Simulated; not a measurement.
# Ir3Zr, PBE: a self-consistent calculation at fixed positions

Program: an electronic-structure code (development build), plane waves with its own PAW datasets. The cell is a crystal's, with a point defect. It was generated, and needn't be a real material.

## Input

Lengths are in Å, energies in eV and positions fractional. Keys for the starting density, mixing and convergence are left out.

```yaml
crystal:
  lattice:
    - [3.98349, -0.106602, -0.148475]
    - [-0.106602, 3.84027, 0.007797]
    - [-0.148475, 0.007797, 4.002444]
  atoms:
    - { symbol: Ir, position: [0.062667, 0.468444, 0.512245] }
    - { symbol: Ir, position: [0.529916, 0.937718, 0.544265] }
    - { symbol: Ir, position: [0.511796, 0.545519, 0.957953] }
    - { symbol: Zr, position: [0.946656, 0.017954, 0.068845] }
kpoints:
  mp_grid: { grid: [5, 5, 5], shift: [0.0, 0.5, 0.5] }
magnetization:
  spin_polarized: false
scf:
  occupations: { method: fermi_dirac }
  lower_state_search: "off"
hamiltonian:
  pseudopotentials: { kind: paw }
  xc: pbe
basis:
  ecutwfc: 420
```

## Result

- Free energy: -39989.3435 eV per cell, -9997.3359 eV per atom (its zero depends on the PAW datasets)
- Energy extrapolated to zero smearing: -39989.2897 eV per cell
- Valence electrons: 63
- k-points at the start of the run: 63
- Spin: not polarised

Electrons near each atom are the smooth valence density's integral over a sphere (radii in Å: Ir 1.40, Zr 1.40). The spheres may overlap, only waves up to 11 Å⁻¹ are summed, and the values aren't ionic charges.

| Atom | Electrons |
|---|---|
| Ir 1 | 16.34 |
| Ir 2 | 16.54 |
| Ir 3 | 16.57 |
| Zr 4 | 10.67 |

Long-wave Fourier components of the smooth valence density, as its integral over the cell times exp(-iG·r), in electrons:

| h k l | d, Å | Re | Im |
|---|---|---|---|
| 0 0 1 | 3.994 | -5.22 | 4.28 |
| 1 0 0 | 3.971 | -5.62 | 1.11 |
| 0 1 0 | 3.836 | -4.72 | 4.78 |
| 1 0 -1 | 2.927 | -4.57 | 11.2 |
| 1 -1 0 | 2.837 | -1.45 | 14.9 |
| 0 1 1 | 2.768 | -4.57 | -2.50 |
| 0 1 -1 | 2.765 | -1.07 | 3.31 |
| 1 0 1 | 2.717 | -3.61 | -2.15 |
| 1 1 0 | 2.687 | -4.06 | -2.04 |
| 1 -1 -1 | 2.374 | 23.9 | -3.00 |
| 1 1 -1 | 2.282 | 22.2 | 0.74 |
| 1 -1 1 | 2.256 | 20.1 | -6.32 |
| 1 1 1 | 2.180 | 22.9 | -3.66 |
| 0 0 2 | 1.997 | 17.3 | -3.30 |

This state isn't known to be the ground state.
